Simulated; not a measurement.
# O2Pa2Br6, Hartree-Fock: a self-consistent calculation at fixed positions

Program: an electronic-structure code (development build), plane waves with its own PAW datasets. The cell is strained, with displaced atoms. It was generated, and needn't be a real material.

## Input

Lengths are in Å, energies in eV and positions fractional. Keys for the starting density, mixing and convergence are left out.

```yaml
crystal:
  lattice:
    - [0.015203, 3.923394, -0.01256]
    - [8.451603, -1.928489, -0.017734]
    - [3.773221, 0.042456, -8.733234]
  atoms:
    - { symbol: O, position: [0.747603, 0.479188, 0.577455] }
    - { symbol: O, position: [0.274369, 0.544745, 0.409073] }
    - { symbol: Pa, position: [0.149626, 0.376046, 0.695103] }
    - { symbol: Pa, position: [0.817976, 0.59465, 0.327398] }
    - { symbol: Br, position: [0.351625, 0.654656, 0.757999] }
    - { symbol: Br, position: [0.719676, 0.345553, 0.238789] }
    - { symbol: Br, position: [0.592389, 0.230197, 0.926989] }
    - { symbol: Br, position: [0.380507, 0.767392, 0.054744] }
    - { symbol: Br, position: [0.057033, 0.087755, 0.645297] }
    - { symbol: Br, position: [0.974555, 0.888738, 0.338103] }
kpoints:
  mp_grid: { grid: [3, 2, 1], shift: [0, 0, 0] }
magnetization:
  spin_polarized: false
scf:
  occupations: { method: fermi_dirac }
hamiltonian:
  pseudopotentials: { kind: paw }
  xc: hf
basis:
  ecutwfc: 420
```

## Result

The hybrid ran on the mesh above. Its free energy and density were then corrected to a 5×3×2 mesh, by adding the change that a PBE run showed between the two meshes.

- Free energy: -44568.1793 eV per cell, -4456.8179 eV per atom (its zero depends on the PAW datasets)
- Valence electrons: 80
- k-points at the start of the run: 4
- Spin: not polarised

Electrons near each atom are the smooth valence density's integral over a sphere (radii in Å: O 0.95, Pa 1.40, Br 1.40). The spheres may overlap, only waves up to 11 Å⁻¹ are summed, and the values aren't ionic charges.

| Atom | Electrons |
|---|---|
| O 1 | 5.98 |
| O 2 | 6.02 |
| Pa 3 | 9.24 |
| Pa 4 | 9.58 |
| Br 5 | 6.19 |
| Br 6 | 6.27 |
| Br 7 | 6.22 |
| Br 8 | 6.17 |
| Br 9 | 6.17 |
| Br 10 | 6.28 |

Long-wave Fourier components of the smooth valence density, as its integral over the cell times exp(-iG·r), in electrons:

| h k l | d, Å | Re | Im |
|---|---|---|---|
| 0 0 1 | 8.722 | -13.7 | 0.35 |
| 0 1 0 | 7.756 | -23.1 | 0.36 |
| 0 1 1 | 7.460 | 25.1 | 0.47 |
| 0 1 -1 | 4.905 | -0.58 | -1.69 |
| 0 1 2 | 4.683 | -2.08 | -0.40 |
| 0 0 2 | 4.361 | -10.5 | 2.06 |
| 0 2 1 | 4.224 | -17.2 | 0.41 |
| 0 2 0 | 3.878 | 3.38 | -0.73 |
| 1 0 0 | 3.808 | 3.64 | 0.13 |
| 1 -1 0 | 3.799 | -1.82 | -0.84 |
| 0 2 2 | 3.730 | 7.18 | -2.56 |
| 1 0 1 | 3.631 | -0.85 | -2.14 |
| 1 -1 -1 | 3.606 | 2.93 | -0.23 |
| 1 -1 1 | 3.372 | -18.5 | 2.59 |

This state isn't known to be the ground state.
